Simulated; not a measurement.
# Al2F2O8, a composed functional: a self-consistent calculation at fixed positions

Program: an electronic-structure code (development build), plane waves with its own PAW datasets. The cell is a known structure type with other elements put in, at an estimated volume, with no exact symmetry. It was generated, and needn't be a real material.

## Input

Lengths are in Å, energies in eV and positions fractional. Keys for the starting density, mixing and convergence are left out.

```yaml
crystal:
  lattice:
    - [4.68025757, -0.01209027, 0.03479665]
    - [-2.32169885, 4.23831331, 0.0498877]
    - [0.05685852, 0.12620728, 8.02634531]
  atoms:
    - { symbol: Al, position: [0.353395, 0.633276, 0.062705] }
    - { symbol: Al, position: [0.630595, 0.353371, 0.566256] }
    - { symbol: F, position: [0.322316, 0.704686, 0.439449] }
    - { symbol: F, position: [0.679004, 0.286104, 0.934823] }
    - { symbol: O, position: [0.339658, 0.670576, 0.259927] }
    - { symbol: O, position: [0.668625, 0.328632, 0.764046] }
    - { symbol: O, position: [0.53401, 0.970264, 0.974712] }
    - { symbol: O, position: [0.455012, 0.016734, 0.477413] }
    - { symbol: O, position: [0.999048, 0.448476, 0.988946] }
    - { symbol: O, position: [0.986171, 0.549536, 0.484636] }
    - { symbol: O, position: [0.532577, 0.435376, 0.027391] }
    - { symbol: O, position: [0.465961, 0.553816, 0.525462] }
kpoints:
  mp_grid: { grid: [5, 4, 3], shift: [0.5, 0.0, 0.0] }
magnetization:
  spin_polarized: false
scf:
  occupations: { method: gaussian, width: 0.0432 }
  lower_state_search: "off"
hamiltonian:
  pseudopotentials: { kind: paw }
  xc: { exchange: { rpbe: 0.31, pbe: 0.69 }, correlation: pbe }
basis:
  ecutwfc: 420
```

## Result

- Free energy: -7188.4191 eV per cell, -599.0349 eV per atom (its zero depends on the PAW datasets)
- Energy extrapolated to zero smearing: -7188.4191 eV per cell
- Valence electrons: 68
- k-points at the start of the run: 31
- Spin: not polarised

Electrons near each atom are the smooth valence density's integral over a sphere (radii in Å: Al 1.40, F 0.96, O 0.95). The spheres may overlap, only waves up to 11 Å⁻¹ are summed, and the values aren't ionic charges.

| Atom | Electrons |
|---|---|
| Al 1 | 6.87 |
| Al 2 | 6.83 |
| F 3 | 7.24 |
| F 4 | 7.32 |
| O 5 | 5.82 |
| O 6 | 5.92 |
| O 7 | 5.96 |
| O 8 | 5.93 |
| O 9 | 5.92 |
| O 10 | 5.88 |
| O 11 | 5.89 |
| O 12 | 5.95 |

Long-wave Fourier components of the smooth valence density, as its integral over the cell times exp(-iG·r), in electrons:

| h k l | d, Å | Re | Im |
|---|---|---|---|
| 0 0 1 | 8.023 | 0.11 | 0.03 |
| 0 1 0 | 4.231 | -18.6 | -0.09 |
| 1 0 0 | 4.098 | -21.1 | 0.18 |
| 1 -1 0 | 4.093 | -24.5 | -0.15 |
| 0 0 2 | 4.011 | 28.4 | 9.12 |
| 0 1 1 | 3.792 | 12.9 | -13.7 |
| 0 1 -1 | 3.694 | -12.3 | -14.3 |
| 1 0 1 | 3.691 | -12.6 | 12.1 |
| 1 -1 -1 | 3.650 | -10.4 | -3.09 |
| 1 -1 1 | 3.642 | 9.38 | -3.91 |
| 1 0 -1 | 3.609 | 12.5 | 12.0 |
| 0 1 2 | 2.958 | -5.49 | 2.13 |
| 1 0 2 | 2.907 | -6.62 | -1.62 |
| 1 -1 -2 | 2.869 | -9.30 | 11.2 |

This state isn't known to be the ground state.
